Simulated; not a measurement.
# Ba2Y2Ag2Te6, a composed functional: a self-consistent calculation at fixed positions

Program: an electronic-structure code (development build), plane waves with its own PAW datasets. The cell is strained, with displaced atoms. It was generated, and needn't be a real material.

## Input

Lengths are in Å, energies in eV and positions fractional. Keys for the starting density, mixing and convergence are left out.

```yaml
crystal:
  lattice:
    - [4.508709, 0.067303, 0.047833]
    - [2.142696, -7.38456, -0.033471]
    - [-0.121108, -0.087581, -10.936353]
  atoms:
    - { symbol: Ba, position: [0.787325, 0.495362, 0.761315] }
    - { symbol: Ba, position: [0.311937, 0.493457, 0.277304] }
    - { symbol: "Y", position: [0.010094, 0.017747, 0.97953] }
    - { symbol: "Y", position: [0.9965, 0.013462, 0.508024] }
    - { symbol: Ag, position: [0.439807, 0.020089, 0.755732] }
    - { symbol: Ag, position: [0.556254, 0.94549, 0.270972] }
    - { symbol: Te, position: [0.300763, 0.272677, 0.954843] }
    - { symbol: Te, position: [0.623145, 0.688025, 0.456715] }
    - { symbol: Te, position: [0.623631, 0.720299, 0.041645] }
    - { symbol: Te, position: [0.322553, 0.330175, 0.579441] }
    - { symbol: Te, position: [0.078918, 0.88075, 0.74506] }
    - { symbol: Te, position: [0.980161, 0.152372, 0.241411] }
kpoints:
  mp_grid: { grid: [4, 3, 2], shift: [0.0, 0.5, 0.5] }
magnetization:
  spin_polarized: false
scf:
  occupations: { method: fermi_dirac }
  lower_state_search: "off"
hamiltonian:
  pseudopotentials: { kind: paw }
  xc: { exchange: { b88: 0.43, slater: 0.57 }, correlation: vwn5 }
basis:
  ecutwfc: 420
```

## Result

- Free energy: -76084.9752 eV per cell, -6340.4146 eV per atom (its zero depends on the PAW datasets)
- Energy extrapolated to zero smearing: -76084.9713 eV per cell
- Valence electrons: 176
- k-points at the start of the run: 12
- Spin: not polarised

Electrons near each atom are the smooth valence density's integral over a sphere (radii in Å: Ba 1.40, Y 1.40, Ag 1.40, Te 1.40). The spheres may overlap, only waves up to 11 Å⁻¹ are summed, and the values aren't ionic charges.

| Atom | Electrons |
|---|---|
| Ba 1 | 7.40 |
| Ba 2 | 7.39 |
| Y 3 | 8.99 |
| Y 4 | 8.79 |
| Ag 5 | 18.51 |
| Ag 6 | 18.10 |
| Te 7 | 14.34 |
| Te 8 | 14.25 |
| Te 9 | 14.19 |
| Te 10 | 14.24 |
| Te 11 | 14.75 |
| Te 12 | 14.31 |

Long-wave Fourier components of the smooth valence density, as its integral over the cell times exp(-iG·r), in electrons:

| h k l | d, Å | Re | Im |
|---|---|---|---|
| 0 0 1 | 10.934 | -1.02 | 5.59 |
| 0 1 0 | 7.415 | 38.3 | -0.03 |
| 0 1 1 | 6.181 | 9.73 | -0.69 |
| 0 1 -1 | 6.094 | 2.08 | -6.48 |
| 0 0 2 | 5.467 | -14.3 | 3.97 |
| 0 1 2 | 4.433 | -34.6 | 6.47 |
| 0 1 -2 | 4.369 | -26.8 | -3.08 |
| 1 0 0 | 4.348 | -18.9 | -10.2 |
| 1 1 0 | 4.277 | -24.4 | -17.6 |
| 1 0 -1 | 4.075 | -17.4 | -5.58 |
| 1 0 1 | 4.006 | 23.5 | 2.66 |
| 1 1 -1 | 4.004 | 3.89 | -4.01 |
| 1 1 1 | 3.962 | -14.2 | -6.08 |
| 0 2 0 | 3.708 | 9.21 | 5.00 |

This state isn't known to be the ground state.
